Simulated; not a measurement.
# ReFeO6Na2, a composed functional: a self-consistent calculation at fixed positions

Program: an electronic-structure code (development build), plane waves with its own PAW datasets. The cell is a known structure type with other elements put in, then strained and with its atoms displaced. It was generated, and needn't be a real material.

## Input

Lengths are in Å, energies in eV and positions fractional. Keys for the starting density, mixing and convergence are left out.

```yaml
crystal:
  lattice:
    - [-0.024124, 5.217049, -0.009954]
    - [5.211532, -0.024124, 0.005785]
    - [2.589574, 2.603569, -3.737558]
  atoms:
    - { symbol: Re, position: [0.478953, 0.448673, 0.054387] }
    - { symbol: Fe, position: [0.984349, 0.976377, 0.048832] }
    - { symbol: O, position: [0.25431, 0.249029, 0.025355] }
    - { symbol: O, position: [0.320923, 0.788473, 0.970717] }
    - { symbol: O, position: [0.756226, 0.669847, 0.000614] }
    - { symbol: O, position: [0.709635, 0.205723, 0.970487] }
    - { symbol: O, position: [0.246987, 0.262041, 0.497694] }
    - { symbol: O, position: [0.746862, 0.718563, 0.522458] }
    - { symbol: Na, position: [0.75146, 0.276051, 0.490273] }
    - { symbol: Na, position: [0.221968, 0.743354, 0.531358] }
kpoints:
  mp_grid: { grid: [4, 4, 5], shift: [0.0, 0.5, 0.0] }
magnetization:
  spin_polarized: false
scf:
  occupations: { method: fermi_dirac }
  lower_state_search: "off"
hamiltonian:
  pseudopotentials: { kind: paw }
  xc: { exchange: r2scan, correlation: pbesol }
basis:
  ecutwfc: 500
```

## Result

- Free energy: -21782.5440 eV per cell, -2178.2544 eV per atom (its zero depends on the PAW datasets)
- Energy extrapolated to zero smearing: -21782.4612 eV per cell
- Valence electrons: 85
- k-points at the start of the run: 40
- Spin: not polarised

Electrons near each atom are the smooth valence density's integral over a sphere (radii in Å: Re 1.40, Fe 1.40, O 0.95, Na 1.40). The spheres may overlap, only waves up to 11 Å⁻¹ are summed, and the values aren't ionic charges.

| Atom | Electrons |
|---|---|
| Re 1 | 16.78 |
| Fe 2 | 16.52 |
| O 3 | 6.03 |
| O 4 | 5.80 |
| O 5 | 6.02 |
| O 6 | 5.88 |
| O 7 | 5.99 |
| O 8 | 5.84 |
| Na 9 | 8.44 |
| Na 10 | 8.36 |

Long-wave Fourier components of the smooth valence density, as its integral over the cell times exp(-iG·r), in electrons:

| h k l | d, Å | Re | Im |
|---|---|---|---|
| 1 0 1 | 4.285 | -2.08 | -0.85 |
| 0 1 0 | 4.279 | 0.30 | -1.85 |
| 0 1 1 | 4.270 | 2.07 | -1.88 |
| 1 0 0 | 4.270 | 0.49 | 0.46 |
| 0 0 1 | 3.735 | 16.6 | -4.36 |
| 1 -1 0 | 3.704 | 16.8 | -6.55 |
| 1 1 1 | 3.670 | 16.2 | 0.68 |
| 1 -1 1 | 2.636 | 19.4 | -8.93 |
| 1 -1 -1 | 2.625 | 20.5 | 7.09 |
| 1 1 2 | 2.619 | 19.5 | -4.93 |
| 1 1 0 | 2.616 | 19.3 | 2.93 |
| 2 0 1 | 2.608 | 23.3 | 0.61 |
| 0 2 1 | 2.606 | 23.9 | -4.40 |
| 1 0 2 | 2.251 | -0.80 | -2.05 |

This state isn't known to be the ground state.
